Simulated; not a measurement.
# Ge2LaNb2, r2SCAN: a self-consistent calculation at fixed positions

Program: an electronic-structure code (development build), plane waves with its own PAW datasets. The cell is a known structure type with other elements put in, at an estimated volume. It was generated, and needn't be a real material.

## Input

Lengths are in Å, energies in eV and positions fractional. Keys for the starting density, mixing and convergence are left out.

```yaml
crystal:
  lattice:
    - [0.0, 4.294202, 0.0]
    - [4.294202, 0.0, 0.0]
    - [2.147101, 2.147101, -4.949416]
  atoms:
    - { symbol: Ge, position: [0.375, 0.375, 0.25] }
    - { symbol: Ge, position: [0.625, 0.625, 0.75] }
    - { symbol: La, position: [0.0, 0.0, 0.0] }
    - { symbol: Nb, position: [0.75, 0.25, 0.5] }
    - { symbol: Nb, position: [0.25, 0.75, 0.5] }
kpoints:
  mp_grid: { grid: [5, 5, 4], shift: [0.5, 0.5, 0.5] }
magnetization:
  spin_polarized: false
scf:
  occupations: { method: fermi_dirac }
  lower_state_search: "off"
hamiltonian:
  pseudopotentials: { kind: paw }
  xc: r2scan
basis:
  ecutwfc: 500
```

## Result

- Free energy: -23998.3071 eV per cell, -4799.6614 eV per atom (its zero depends on the PAW datasets)
- Energy extrapolated to zero smearing: -23998.2507 eV per cell
- Valence electrons: 65
- k-points at the start of the run: 30
- Spin: not polarised

Electrons near each atom are the smooth valence density's integral over a sphere (radii in Å: Ge 1.40, La 1.40, Nb 1.40). The spheres may overlap, only waves up to 11 Å⁻¹ are summed, and the values aren't ionic charges.

| Atom | Electrons |
|---|---|
| Ge 1 | 13.74 |
| Ge 2 | 13.74 |
| La 3 | 8.29 |
| Nb 4 | 11.78 |
| Nb 5 | 11.78 |

Long-wave Fourier components of the smooth valence density, as its integral over the cell times exp(-iG·r), in electrons:

| h k l | d, Å | Re | Im |
|---|---|---|---|
| 0 0 1 | 4.949 | -12.8 | 0.00 |
| 0 1 0 | 3.939 | -9.87 | 0.00 |
| 0 1 1 | 3.939 | -9.87 | 0.00 |
| 1 0 0 | 3.939 | -9.87 | 0.00 |
| 1 0 1 | 3.939 | -9.87 | 0.00 |
| 1 1 1 | 3.037 | 9.83 | 0.00 |
| 1 -1 0 | 3.037 | 9.83 | 0.00 |
| 0 1 2 | 2.616 | 15.8 | 0.00 |
| 0 1 -1 | 2.616 | 15.8 | 0.00 |
| 1 0 2 | 2.616 | 15.8 | 0.00 |
| 1 0 -1 | 2.616 | 15.8 | 0.00 |
| 1 1 0 | 2.588 | 14.2 | 0.00 |
| 1 1 2 | 2.588 | 14.2 | 0.00 |
| 1 -1 1 | 2.588 | 14.2 | 0.00 |

This state isn't known to be the ground state.
